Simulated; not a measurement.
# Ba2Y2Ag2Te5, PBE: a self-consistent calculation at fixed positions

Program: an electronic-structure code (development build), plane waves with its own PAW datasets. The cell is a crystal's, with a point defect. It was generated, and needn't be a real material.

## Input

Lengths are in Å, energies in eV and positions fractional. Keys for the starting density, mixing and convergence are left out.

```yaml
crystal:
  lattice:
    - [4.400489, 0.006934, -0.050276]
    - [2.188742, -7.406393, 0.005293]
    - [0.127294, 0.046441, -11.480011]
  atoms:
    - { symbol: Ba, position: [0.72836, 0.484895, 0.751337] }
    - { symbol: Ba, position: [0.235885, 0.503352, 0.246719] }
    - { symbol: "Y", position: [0.007942, 0.995791, 0.001719] }
    - { symbol: "Y", position: [0.018913, 0.001884, 0.501669] }
    - { symbol: Ag, position: [0.490503, 0.059034, 0.753506] }
    - { symbol: Ag, position: [0.528107, 0.940187, 0.245682] }
    - { symbol: Te, position: [0.640295, 0.712999, 0.44913] }
    - { symbol: Te, position: [0.620128, 0.731348, 0.044851] }
    - { symbol: Te, position: [0.381942, 0.25656, 0.553932] }
    - { symbol: Te, position: [0.053445, 0.844778, 0.750353] }
    - { symbol: Te, position: [0.912102, 0.159619, 0.255356] }
kpoints:
  mp_grid: { grid: [4, 3, 2], shift: [0.0, 0.0, 0.5] }
magnetization:
  spin_polarized: false
scf:
  occupations: { method: fermi_dirac }
  lower_state_search: "off"
hamiltonian:
  pseudopotentials: { kind: paw }
  xc: pbe
basis:
  ecutwfc: 420
```

## Result

- Free energy: -69688.9524 eV per cell, -6335.3593 eV per atom (its zero depends on the PAW datasets)
- Energy extrapolated to zero smearing: -69688.9213 eV per cell
- Valence electrons: 160
- k-points at the start of the run: 12
- Spin: not polarised

Electrons near each atom are the smooth valence density's integral over a sphere (radii in Å: Ba 1.40, Y 1.40, Ag 1.40, Te 1.40). The spheres may overlap, only waves up to 11 Å⁻¹ are summed, and the values aren't ionic charges.

| Atom | Electrons |
|---|---|
| Ba 1 | 7.33 |
| Ba 2 | 7.35 |
| Y 3 | 8.76 |
| Y 4 | 8.83 |
| Ag 5 | 18.12 |
| Ag 6 | 18.11 |
| Te 7 | 14.18 |
| Te 8 | 14.23 |
| Te 9 | 14.26 |
| Te 10 | 14.28 |
| Te 11 | 14.27 |

Long-wave Fourier components of the smooth valence density, as its integral over the cell times exp(-iG·r), in electrons:

| h k l | d, Å | Re | Im |
|---|---|---|---|
| 0 0 1 | 11.477 | -13.7 | -3.92 |
| 0 1 0 | 7.410 | 45.9 | 13.4 |
| 0 1 -1 | 6.248 | -0.47 | 12.6 |
| 0 1 1 | 6.202 | 5.27 | 16.0 |
| 0 0 2 | 5.739 | -24.7 | -7.30 |
| 0 1 -2 | 4.555 | -13.0 | 11.5 |
| 0 1 2 | 4.519 | -27.2 | 10.7 |
| 1 0 0 | 4.221 | -20.2 | 12.1 |
| 1 1 0 | 4.214 | -16.3 | -7.31 |
| 1 0 1 | 3.993 | 16.9 | 8.21 |
| 1 1 1 | 3.981 | -12.0 | -5.08 |
| 1 1 -1 | 3.932 | 23.8 | -9.78 |
| 1 0 -1 | 3.931 | -5.15 | 5.14 |
| 0 0 3 | 3.826 | -6.59 | -8.10 |

This state isn't known to be the ground state.
